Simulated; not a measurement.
# O6B2Gd2, r2SCAN: a self-consistent calculation at fixed positions

Program: an electronic-structure code (development build), plane waves with its own PAW datasets. The cell is strained, with displaced atoms. It was generated, and needn't be a real material.

## Input

Lengths are in Å, energies in eV and positions fractional. Keys for the starting density, mixing and convergence are left out.

```yaml
crystal:
  lattice:
    - [2.028359, 3.474771, 0.021346]
    - [-2.171153, 3.557213, 0.13549]
    - [-0.238306, 0.189045, 8.448403]
  atoms:
    - { symbol: O, position: [0.173222, 0.134691, 0.248819] }
    - { symbol: O, position: [0.86234, 0.30269, 0.75543] }
    - { symbol: O, position: [0.697723, 0.166958, 0.253368] }
    - { symbol: O, position: [0.851039, 0.863698, 0.76311] }
    - { symbol: O, position: [0.1638, 0.696713, 0.238456] }
    - { symbol: O, position: [0.307625, 0.842346, 0.750923] }
    - { symbol: B, position: [0.322931, 0.348831, 0.254687] }
    - { symbol: B, position: [0.70853, 0.612796, 0.756418] }
    - { symbol: Gd, position: [0.992642, 0.989214, 0.009301] }
    - { symbol: Gd, position: [0.012075, 0.007265, 0.502258] }
kpoints:
  mp_grid: { grid: [5, 5, 2], shift: [0.5, 0.5, 0.0] }
magnetization:
  spin_polarized: false
scf:
  occupations: { method: fermi_dirac }
  lower_state_search: standard
hamiltonian:
  pseudopotentials: { kind: paw }
  xc: r2scan
basis:
  ecutwfc: 500
```

## Result

- Free energy: -22396.7351 eV per cell, -2239.6735 eV per atom (its zero depends on the PAW datasets)
- Energy extrapolated to zero smearing: -22396.5365 eV per cell
- Valence electrons: 78
- k-points at the start of the run: 26
- Spin: not polarised

Electrons near each atom are the smooth valence density's integral over a sphere (radii in Å: O 0.95, B 1.15, Gd 1.40). The spheres may overlap, only waves up to 11 Å⁻¹ are summed, and the values aren't ionic charges.

| Atom | Electrons |
|---|---|
| O 1 | 5.99 |
| O 2 | 6.22 |
| O 3 | 5.95 |
| O 4 | 5.86 |
| O 5 | 6.07 |
| O 6 | 5.83 |
| B 7 | 6.52 |
| B 8 | 6.34 |
| Gd 9 | 16.00 |
| Gd 10 | 15.90 |

Long-wave Fourier components of the smooth valence density, as the integral over the cell of the density times exp(-iG·r), in electrons:

| h k l | d, Å | Re | Im |
|---|---|---|---|
| 0 0 1 | 8.433 | 1.06 | -0.74 |
| 0 0 2 | 4.216 | -9.31 | -0.98 |
| 0 1 0 | 3.662 | 30.8 | -0.14 |
| 1 0 0 | 3.541 | 30.5 | -1.03 |
| 1 1 0 | 3.511 | 31.3 | -0.66 |
| 0 1 1 | 3.447 | -8.35 | 1.38 |
| 1 0 -1 | 3.293 | 10.0 | 0.64 |
| 1 1 1 | 3.292 | 8.99 | 2.20 |
| 0 1 -1 | 3.276 | 8.05 | 2.52 |
| 1 0 1 | 3.237 | -8.73 | 2.29 |
| 1 1 -1 | 3.193 | -8.49 | 3.69 |
| 0 1 2 | 2.865 | 15.2 | -0.21 |
| 0 0 3 | 2.811 | -2.56 | -1.20 |
| 1 1 2 | 2.757 | 13.0 | -1.24 |

This state isn't known to be the ground state. Spin polarisation was switched off, and a magnetic state may lie much lower.
